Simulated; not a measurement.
# Br2Ce2O2, PBE: a self-consistent calculation at fixed positions

Program: an electronic-structure code (development build), plane waves with its own PAW datasets. The cell is a known structure type with other elements put in, at an estimated volume. It was generated, and needn't be a real material.

## Input

Lengths are in Å, energies in eV and positions fractional. Keys for the starting density, mixing and convergence are left out.

```yaml
crystal:
  lattice:
    - [4.182481, 0.0, 0.0]
    - [0.0, 4.182481, 0.0]
    - [0.0, 0.0, 7.014605]
  atoms:
    - { symbol: Br, position: [0.25, 0.25, 0.6299] }
    - { symbol: Br, position: [0.75, 0.75, 0.3701] }
    - { symbol: Ce, position: [0.25, 0.25, 0.17482] }
    - { symbol: Ce, position: [0.75, 0.75, 0.82518] }
    - { symbol: O, position: [0.25, 0.75, 0.0] }
    - { symbol: O, position: [0.75, 0.25, 0.0] }
kpoints:
  mp_grid: { grid: [4, 4, 3], shift: [0.5, 0.5, 0.0] }
magnetization:
  spin_polarized: false
scf:
  occupations: { method: fermi_dirac }
  lower_state_search: "off"
hamiltonian:
  pseudopotentials: { kind: paw }
  xc: pbe
basis:
  ecutwfc: 420
```

## Result

- Free energy: -19864.0821 eV per cell, -3310.6803 eV per atom (its zero depends on the PAW datasets)
- Energy extrapolated to zero smearing: -19863.7805 eV per cell
- Valence electrons: 50
- k-points at the start of the run: 6
- Spin: not polarised

Electrons near each atom are the smooth valence density's integral over a sphere (radii in Å: Br 1.40, Ce 1.40, O 0.95). The spheres may overlap, only waves up to 11 Å⁻¹ are summed, and the values aren't ionic charges.

| Atom | Electrons |
|---|---|
| Br 1 | 6.15 |
| Br 2 | 6.15 |
| Ce 3 | 9.30 |
| Ce 4 | 9.30 |
| O 5 | 5.66 |
| O 6 | 5.66 |

Long-wave Fourier components of the smooth valence density, as its integral over the cell times exp(-iG·r), in electrons:

| h k l | d, Å | Re | Im |
|---|---|---|---|
| 0 0 1 | 7.015 | 12.3 | 0.00 |
| 0 1 1 | 3.592 | -5.06 | 0.00 |
| 0 1 -1 | 3.592 | 5.06 | 0.00 |
| 1 0 1 | 3.592 | -5.06 | 0.00 |
| 1 0 -1 | 3.592 | 5.06 | 0.00 |
| 0 0 2 | 3.507 | 2.72 | 0.00 |
| 1 1 0 | 2.958 | -5.61 | 0.00 |
| 1 -1 0 | 2.958 | 5.61 | 0.00 |
| 1 1 1 | 2.725 | 8.22 | 0.00 |
| 1 1 -1 | 2.725 | 8.22 | 0.00 |
| 1 -1 1 | 2.725 | -8.22 | 0.00 |
| 1 -1 -1 | 2.725 | -8.22 | 0.00 |
| 0 1 2 | 2.688 | -10.7 | 0.00 |
| 0 1 -2 | 2.688 | 10.7 | 0.00 |

This state isn't known to be the ground state.
